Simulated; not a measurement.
# Mn2Ga4Ca4Cl4, LDA +U: a self-consistent calculation at fixed positions

Program: an electronic-structure code (development build), plane waves with its own PAW datasets. The cell is a known structure type with other elements put in, at an estimated volume. It was generated, and needn't be a real material.

## Input

Lengths are in Å, energies in eV and positions fractional. Keys for the starting density, mixing and convergence are left out.

```yaml
crystal:
  lattice:
    - [2.00633062, 6.01899088, -7.77154579]
    - [4.01266025, 0.0, 0.0]
    - [-2.00633062, 2.00632963, 7.77154579]
  atoms:
    - { symbol: Mn, position: [0.0, 0.0, 0.0], spin: 4.5 }
    - { symbol: Mn, position: [0.5, 0.0, 0.5], spin: 4.5 }
    - { symbol: Ga, position: [0.25, 0.0, 0.25] }
    - { symbol: Ga, position: [0.75, 0.0, 0.75] }
    - { symbol: Ga, position: [0.0, 0.5, 0.0] }
    - { symbol: Ga, position: [0.5, 0.5, 0.5] }
    - { symbol: Ca, position: [0.30215, 0.3957, 0.09355] }
    - { symbol: Ca, position: [0.80215, 0.3957, 0.59355] }
    - { symbol: Ca, position: [0.19785, 0.6043, 0.40645] }
    - { symbol: Ca, position: [0.69785, 0.6043, 0.90645] }
    - { symbol: Cl, position: [0.4087, 0.1826, 0.7739] }
    - { symbol: Cl, position: [0.9087, 0.1826, 0.2739] }
    - { symbol: Cl, position: [0.0913, 0.8174, 0.7261] }
    - { symbol: Cl, position: [0.5913, 0.8174, 0.2261] }
kpoints:
  mp_grid: { grid: [3, 5, 3], shift: [0.0, 0.5, 0.0] }
magnetization:
  spin_polarized: true
scf:
  occupations: { method: cold, width: 0.0968 }
hamiltonian:
  pseudopotentials: { kind: paw }
  xc: lda
  hubbard:
    projectors: all-electron-ortho-atomic
    sites: [{ species: Mn, l: d, u_eff: 5.73 }]
    double_counting: amf
basis:
  ecutwfc: 420
```

## Result

- Free energy: -33780.9112 eV per cell, -2412.9222 eV per atom (its zero depends on the PAW datasets)
- Energy extrapolated to zero smearing: -33780.9126 eV per cell
- Valence electrons: 150
- k-points at the start of the run: 23 (the crystal's symmetry wasn't imposed)
- Spin: collinear
- Total spin moment of the cell: about 1.2 μB

Electrons near each atom are the smooth valence density's integral over a sphere (radii in Å: Mn 1.40, Ga 1.40, Ca 1.40, Cl 1.28). The spheres may overlap, only waves up to 11 Å⁻¹ are summed, and the values aren't ionic charges. The spin moments are the program's own, from other spheres that don't overlap.

| Atom | Electrons | Spin moment, μB |
|---|---|---|
| Mn 1 | 16.16 | 0.01 |
| Mn 2 | 16.17 | -0.14 |
| Ga 3 | 13.40 | 0.01 |
| Ga 4 | 13.40 | 0.01 |
| Ga 5 | 13.41 | 0.03 |
| Ga 6 | 13.42 | 0.04 |
| Ca 7 | 8.79 | 0.06 |
| Ca 8 | 8.79 | 0.06 |
| Ca 9 | 8.79 | 0.06 |
| Ca 10 | 8.79 | 0.06 |
| Cl 11 | 6.16 | 0.04 |
| Cl 12 | 6.16 | 0.04 |
| Cl 13 | 6.16 | 0.04 |
| Cl 14 | 6.16 | 0.04 |

Long-wave Fourier components of the smooth valence density, as its integral over the cell times exp(-iG·r), in electrons:

| h k l | d, Å | Re | Im |
|---|---|---|---|
| 1 0 -1 | 7.771 | 69.4 | 0.00 |
| 2 0 -2 | 3.886 | 39.9 | 0.00 |
| 2 0 0 | 3.885 | 10.2 | 0.00 |
| 1 1 -1 | 3.885 | 10.1 | 0.00 |
| 1 0 1 | 3.885 | 10.2 | 0.00 |
| 0 1 0 | 3.885 | 10.1 | 0.00 |
| 3 0 -1 | 3.172 | 16.1 | 0.00 |
| 2 1 -2 | 3.172 | 16.1 | 0.00 |
| 0 0 2 | 3.172 | 16.1 | 0.00 |
| 1 -1 -1 | 3.172 | 16.2 | 0.00 |
| 1 -1 1 | 2.837 | 19.1 | 0.00 |
| 2 1 0 | 2.837 | 19.1 | 0.00 |
| 3 1 -1 | 2.665 | -17.1 | 0.00 |
| 2 -1 0 | 2.665 | -17.0 | 0.00 |

A later search on this cell and these settings reached a state 3.1 meV per atom lower, so the state above isn't the ground state.
